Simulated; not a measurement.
# Ta3Ge6, r2SCAN: a self-consistent calculation at fixed positions

Program: an electronic-structure code (development build), plane waves with its own PAW datasets. The cell matches entry 1539265 of the Crystallography Open Database, at 1.047 times its volume per atom.

## Input

Lengths are in Å, energies in eV and positions fractional. Keys for the starting density, mixing and convergence are left out.

```yaml
crystal:
  lattice:
    - [5.03396215, 0.0, 0.0]
    - [-2.51698108, 4.35953509, 0.0]
    - [0.0, 0.0, 7.76720663]
  atoms:
    - { symbol: Ta, position: [0.5, 0.0, 0.5] }
    - { symbol: Ta, position: [0.5, 0.5, 0.83333] }
    - { symbol: Ta, position: [0.0, 0.5, 0.16667] }
    - { symbol: Ge, position: [0.167, 0.334, 0.5] }
    - { symbol: Ge, position: [0.833, 0.167, 0.83333] }
    - { symbol: Ge, position: [0.666, 0.833, 0.16667] }
    - { symbol: Ge, position: [0.833, 0.666, 0.5] }
    - { symbol: Ge, position: [0.167, 0.833, 0.83333] }
    - { symbol: Ge, position: [0.334, 0.167, 0.16667] }
kpoints:
  mp_grid: { grid: [4, 4, 3], shift: [0.0, 0.0, 0.0] }
magnetization:
  spin_polarized: false
scf:
  occupations: { method: fermi_dirac }
  lower_state_search: "off"
hamiltonian:
  pseudopotentials: { kind: paw }
  xc: r2scan
basis:
  ecutwfc: 500
```

## Result

- Free energy: -55649.3752 eV per cell, -6183.2639 eV per atom (its zero depends on the PAW datasets)
- Energy extrapolated to zero smearing: -55649.2937 eV per cell
- Valence electrons: 123
- k-points at the start of the run: 8
- Spin: not polarised

Electrons near each atom are the smooth valence density's integral over a sphere (radii in Å: Ta 1.40, Ge 1.40). The spheres may overlap, only waves up to 11 Å⁻¹ are summed, and the values aren't ionic charges.

| Atom | Electrons |
|---|---|
| Ta 1 | 10.83 |
| Ta 2 | 10.83 |
| Ta 3 | 10.83 |
| Ge 4 | 12.85 |
| Ge 5 | 12.85 |
| Ge 6 | 12.85 |
| Ge 7 | 12.85 |
| Ge 8 | 12.85 |
| Ge 9 | 12.85 |

Long-wave Fourier components of the smooth valence density, as its integral over the cell times exp(-iG·r), in electrons:

| h k l | d, Å | Re | Im |
|---|---|---|---|
| 1 -1 0 | 4.359 | 2.22 | 0.00 |
| 0 1 0 | 4.359 | 2.22 | 0.00 |
| 1 0 0 | 4.359 | 2.22 | 0.00 |
| 0 1 1 | 3.802 | 5.31 | 0.00 |
| 0 1 -1 | 3.802 | 5.31 | 0.00 |
| 1 0 1 | 3.802 | -2.66 | 4.60 |
| 1 0 -1 | 3.802 | -2.66 | -4.60 |
| 1 -1 1 | 3.802 | -2.66 | -4.60 |
| 1 -1 -1 | 3.802 | -2.66 | 4.60 |
| 0 1 2 | 2.900 | -6.48 | 0.00 |
| 0 1 -2 | 2.900 | -6.48 | 0.00 |
| 1 0 2 | 2.900 | 3.24 | 5.61 |
| 1 0 -2 | 2.900 | 3.24 | -5.61 |
| 1 -1 2 | 2.900 | 3.24 | -5.61 |

This state isn't known to be the ground state.
